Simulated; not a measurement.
# Y2Cl6, BLYP: a self-consistent calculation at fixed positions

Program: an electronic-structure code (development build), plane waves with its own PAW datasets. The cell is a known structure type with other elements put in, then strained and with its atoms displaced. It was generated, and needn't be a real material.

## Input

Lengths are in Å, energies in eV and positions fractional. Keys for the starting density, mixing and convergence are left out.

```yaml
crystal:
  lattice:
    - [6.584097, -0.032805, 0.041969]
    - [-3.320458, 5.801642, 0.042512]
    - [-3.265261, 2.008158, 5.82139]
  atoms:
    - { symbol: "Y", position: [0.984534, 0.982444, 0.008097] }
    - { symbol: "Y", position: [0.508787, 0.50671, 0.500227] }
    - { symbol: Cl, position: [0.149038, 0.65063, 0.265145] }
    - { symbol: Cl, position: [0.381746, 0.277708, 0.257695] }
    - { symbol: Cl, position: [0.745685, 0.847687, 0.272609] }
    - { symbol: Cl, position: [0.853111, 0.332826, 0.771325] }
    - { symbol: Cl, position: [0.654943, 0.729562, 0.76595] }
    - { symbol: Cl, position: [0.256333, 0.146648, 0.738579] }
kpoints:
  mp_grid: { grid: [4, 4, 3], shift: [0.5, 0.0, 0.5] }
magnetization:
  spin_polarized: false
scf:
  occupations: { method: fermi_dirac }
  lower_state_search: "off"
hamiltonian:
  pseudopotentials: { kind: paw }
  xc: blyp
basis:
  ecutwfc: 420
```

## Result

- Free energy: -14246.7372 eV per cell, -1780.8421 eV per atom (its zero depends on the PAW datasets)
- Energy extrapolated to zero smearing: -14246.7372 eV per cell
- Valence electrons: 64
- k-points at the start of the run: 24
- Spin: not polarised

Electrons near each atom are the smooth valence density's integral over a sphere (radii in Å: Y 1.40, Cl 1.28). The spheres may overlap, only waves up to 11 Å⁻¹ are summed, and the values aren't ionic charges.

| Atom | Electrons |
|---|---|
| Y 1 | 9.01 |
| Y 2 | 9.23 |
| Cl 3 | 6.35 |
| Cl 4 | 6.32 |
| Cl 5 | 6.40 |
| Cl 6 | 6.35 |
| Cl 7 | 6.35 |
| Cl 8 | 6.33 |

Long-wave Fourier components of the smooth valence density, as its integral over the cell times exp(-iG·r), in electrons:

| h k l | d, Å | Re | Im |
|---|---|---|---|
| 0 0 1 | 5.820 | -0.78 | -0.39 |
| 1 -1 -1 | 5.458 | -1.13 | 0.23 |
| 0 1 0 | 5.455 | -1.26 | 1.02 |
| 1 0 0 | 5.451 | -1.06 | 2.02 |
| 0 1 1 | 4.871 | 21.7 | 0.53 |
| 1 -1 0 | 4.801 | 22.1 | -0.64 |
| 1 0 -1 | 4.724 | 21.0 | 1.00 |
| 1 0 1 | 3.502 | 7.53 | 1.70 |
| 1 -1 -2 | 3.475 | 8.08 | 1.24 |
| 0 1 -1 | 3.448 | 5.81 | -0.46 |
| 1 -2 -1 | 3.342 | -1.31 | -0.35 |
| 1 1 0 | 3.313 | 2.50 | 1.44 |
| 2 -1 -1 | 3.292 | 2.01 | -0.22 |
| 0 1 2 | 3.019 | -0.59 | -0.30 |

This state isn't known to be the ground state.
